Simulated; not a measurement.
# Cd3Y, PBE: a self-consistent calculation at fixed positions

Program: an electronic-structure code (development build), plane waves with its own PAW datasets. The cell is strained, with displaced atoms. It was generated, and needn't be a real material.

## Input

Lengths are in Å, energies in eV and positions fractional. Keys for the starting density, mixing and convergence are left out.

```yaml
crystal:
  lattice:
    - [0.001325, 3.809275, 3.802516]
    - [3.648801, 0.107739, 3.696102]
    - [3.684926, 3.738985, 0.071615]
  atoms:
    - { symbol: Cd, position: [0.197635, 0.262844, 0.305964] }
    - { symbol: Cd, position: [0.741389, 0.779012, 0.659492] }
    - { symbol: "Y", position: [0.028931, 0.045268, 0.011208] }
    - { symbol: Cd, position: [0.575562, 0.457626, 0.501273] }
kpoints:
  mp_grid: { grid: [4, 4, 4], shift: [0.0, 0.0, 0.0] }
magnetization:
  spin_polarized: false
scf:
  occupations: { method: fermi_dirac }
  lower_state_search: "off"
hamiltonian:
  pseudopotentials: { kind: paw }
  xc: pbe
basis:
  ecutwfc: 420
```

## Result

- Free energy: -28612.1318 eV per cell, -7153.0330 eV per atom (its zero depends on the PAW datasets)
- Energy extrapolated to zero smearing: -28612.1136 eV per cell
- Valence electrons: 71
- k-points at the start of the run: 36
- Spin: not polarised

Electrons near each atom are the smooth valence density's integral over a sphere (radii in Å: Cd 1.40, Y 1.40). The spheres may overlap, only waves up to 11 Å⁻¹ are summed, and the values aren't ionic charges.

| Atom | Electrons |
|---|---|
| Cd 1 | 18.80 |
| Cd 2 | 18.83 |
| Y 3 | 8.86 |
| Cd 4 | 18.72 |

Long-wave Fourier components of the smooth valence density, as the integral over the cell of the density times exp(-iG·r), in electrons:

| h k l | d, Å | Re | Im |
|---|---|---|---|
| 1 1 1 | 4.340 | -1.06 | 1.19 |
| 1 0 0 | 4.338 | -2.94 | 6.95 |
| 0 0 1 | 4.231 | -23.2 | -1.95 |
| 0 1 0 | 4.176 | -7.09 | -6.44 |
| 1 0 1 | 3.717 | -7.89 | -17.2 |
| 1 1 0 | 3.710 | -9.23 | -7.86 |
| 0 1 1 | 3.666 | -7.21 | 2.25 |
| 2 1 1 | 2.691 | 36.0 | -2.25 |
| 1 1 2 | 2.624 | 32.7 | -0.22 |
| 1 0 -1 | 2.621 | 35.1 | -4.28 |
| 1 -1 0 | 2.596 | 35.9 | -0.08 |
| 1 2 1 | 2.595 | 38.4 | -1.70 |
| 0 1 -1 | 2.565 | 35.7 | -2.59 |
| 2 1 2 | 2.273 | -16.2 | -1.12 |

This state isn't known to be the ground state.
